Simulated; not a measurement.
# Tl2ZrGeSe4, PBE0: a self-consistent calculation at fixed positions

Program: an electronic-structure code (development build), plane waves with its own PAW datasets. The cell is a known structure type with other elements put in, then strained and with its atoms displaced. It was generated, and needn't be a real material.

## Input

Lengths are in Å, energies in eV and positions fractional. Keys for the starting density, mixing and convergence are left out.

```yaml
crystal:
  lattice:
    - [-3.933614, 3.966345, 3.299671]
    - [3.957333, -3.958552, 3.318881]
    - [4.024509, 4.049446, -3.290271]
  atoms:
    - { symbol: Tl, position: [0.506014, 0.027604, 0.513005] }
    - { symbol: Tl, position: [0.976619, 0.500063, 0.502812] }
    - { symbol: Zr, position: [0.477255, 0.500475, 0.97706] }
    - { symbol: Ge, position: [0.975399, 0.956444, 0.992173] }
    - { symbol: Se, position: [0.363722, 0.39208, 0.327193] }
    - { symbol: Se, position: [0.583268, 0.935142, 0.999173] }
    - { symbol: Se, position: [0.038517, 0.058178, 0.643126] }
    - { symbol: Se, position: [0.900736, 0.594589, 0.982196] }
kpoints:
  mp_grid: { grid: [2, 2, 2], shift: [0, 0, 0] }
magnetization:
  spin_polarized: false
scf:
  occupations: { method: gaussian, width: 0.061 }
hamiltonian:
  pseudopotentials: { kind: paw }
  xc: pbe0
basis:
  ecutwfc: 420
```

## Result

The hybrid ran on the mesh above. Its free energy and density were then corrected to a 4×4×3 mesh, by adding the change that a PBE run showed between the two meshes.

- Free energy: -53256.2570 eV per cell, -6657.0321 eV per atom (its zero depends on the PAW datasets)
- Valence electrons: 116
- k-points at the start of the run: 8
- Spin: not polarised

Electrons near each atom are the smooth valence density's integral over a sphere (radii in Å: Tl 1.40, Zr 1.40, Ge 1.40, Se 1.40). The spheres may overlap, only waves up to 11 Å⁻¹ are summed, and the values aren't ionic charges.

| Atom | Electrons |
|---|---|
| Tl 1 | 11.16 |
| Tl 2 | 11.16 |
| Zr 3 | 10.01 |
| Ge 4 | 13.17 |
| Se 5 | 15.02 |
| Se 6 | 15.09 |
| Se 7 | 15.03 |
| Se 8 | 15.35 |

Long-wave Fourier components of the smooth valence density, as its integral over the cell times exp(-iG·r), in electrons:

| h k l | d, Å | Re | Im |
|---|---|---|---|
| 0 0 1 | 5.720 | 13.2 | 3.23 |
| 1 -1 0 | 5.592 | 15.3 | -0.68 |
| 0 1 0 | 5.112 | 5.81 | 1.08 |
| 1 0 0 | 5.109 | 6.43 | 3.62 |
| 0 1 -1 | 5.098 | 5.84 | 6.88 |
| 1 0 -1 | 5.077 | 5.69 | 2.18 |
| 1 -1 1 | 4.007 | 12.5 | -2.26 |
| 1 -1 -1 | 3.990 | 8.28 | -0.41 |
| 1 1 -1 | 3.309 | -13.8 | -2.09 |
| 1 0 1 | 3.179 | -6.52 | 32.5 |
| 0 1 1 | 3.175 | -1.79 | 35.8 |
| 0 1 -2 | 3.165 | 7.17 | 38.3 |
| 1 0 -2 | 3.156 | 1.72 | 34.3 |
| 1 -2 1 | 3.129 | -4.21 | 27.7 |

This state isn't known to be the ground state.
